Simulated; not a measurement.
# K2NiO2, a composed functional: a self-consistent calculation at fixed positions

Program: an electronic-structure code (development build), plane waves with its own PAW datasets. The cell is strained, with displaced atoms. It was generated, and needn't be a real material.

## Input

Lengths are in Å, energies in eV and positions fractional. Keys for the starting density, mixing and convergence are left out.

```yaml
crystal:
  lattice:
    - [-0.005946, 4.217783, 0.066165]
    - [3.995825, -0.005946, 0.006521]
    - [1.98435, 1.998469, -6.307058]
  atoms:
    - { symbol: K, position: [0.653856, 0.651681, 0.69066] }
    - { symbol: K, position: [0.343824, 0.344736, 0.315394] }
    - { symbol: Ni, position: [0.996666, 0.996096, 0.000682], spin: 2.0 }
    - { symbol: O, position: [0.875866, 0.871931, 0.265492] }
    - { symbol: O, position: [0.121419, 0.132946, 0.737512] }
kpoints:
  mp_grid: { grid: [3, 3, 2], shift: [0, 0, 0] }
magnetization:
  spin_polarized: true
scf:
  occupations: { method: gaussian, width: 0.0283 }
hamiltonian:
  pseudopotentials: { kind: paw }
  xc:
    exchange: pbe
    correlation: pbe
    exx: { coeff: 0.142, omega: 0.135 }
basis:
  ecutwfc: 420
```

## Result

The hybrid ran on the mesh above. Its free energy and density were then corrected to a 5×5×3 mesh, by adding the change that a PBE run showed between the two meshes.

- Free energy: -10050.8739 eV per cell, -2010.1748 eV per atom (its zero depends on the PAW datasets)
- Valence electrons: 48
- k-points at the start of the run: 10
- Spin: collinear
- Total spin moment of the cell: about 2.0 μB

Electrons near each atom are the smooth valence density's integral over a sphere (radii in Å: K 1.40, Ni 1.38, O 0.95). The spheres may overlap, only waves up to 11 Å⁻¹ are summed, and the values aren't ionic charges. The spin moments are the program's own, from other spheres that don't overlap.

| Atom | Electrons | Spin moment, μB |
|---|---|---|
| K 1 | 7.84 | 0.00 |
| K 2 | 7.84 | 0.00 |
| Ni 3 | 18.74 | 1.31 |
| O 4 | 5.67 | 0.28 |
| O 5 | 5.68 | 0.28 |

Long-wave Fourier components of the smooth valence density, as the integral over the cell of the density times exp(-iG·r), in electrons:

| h k l | d, Å | Re | Im |
|---|---|---|---|
| 0 0 1 | 6.341 | 9.86 | 0.04 |
| 1 0 0 | 4.040 | 15.6 | 0.33 |
| 1 0 1 | 3.962 | 14.8 | 0.33 |
| 0 1 0 | 3.815 | 15.0 | 0.18 |
| 0 1 1 | 3.807 | 15.1 | 0.18 |
| 0 0 2 | 3.171 | -3.04 | 0.35 |
| 1 0 -1 | 3.035 | 16.6 | 0.48 |
| 1 0 2 | 2.938 | 15.7 | -0.06 |
| 0 1 -1 | 2.909 | 15.9 | 0.72 |
| 1 -1 0 | 2.905 | 31.9 | 0.13 |
| 0 1 2 | 2.899 | 15.8 | 0.20 |
| 1 1 1 | 2.896 | 31.8 | 0.39 |
| 1 -1 -1 | 2.661 | 8.69 | -0.06 |
| 1 1 0 | 2.659 | 9.11 | 0.51 |

This state isn't known to be the ground state. The atoms' spin moments are those before the correction to the finer mesh.
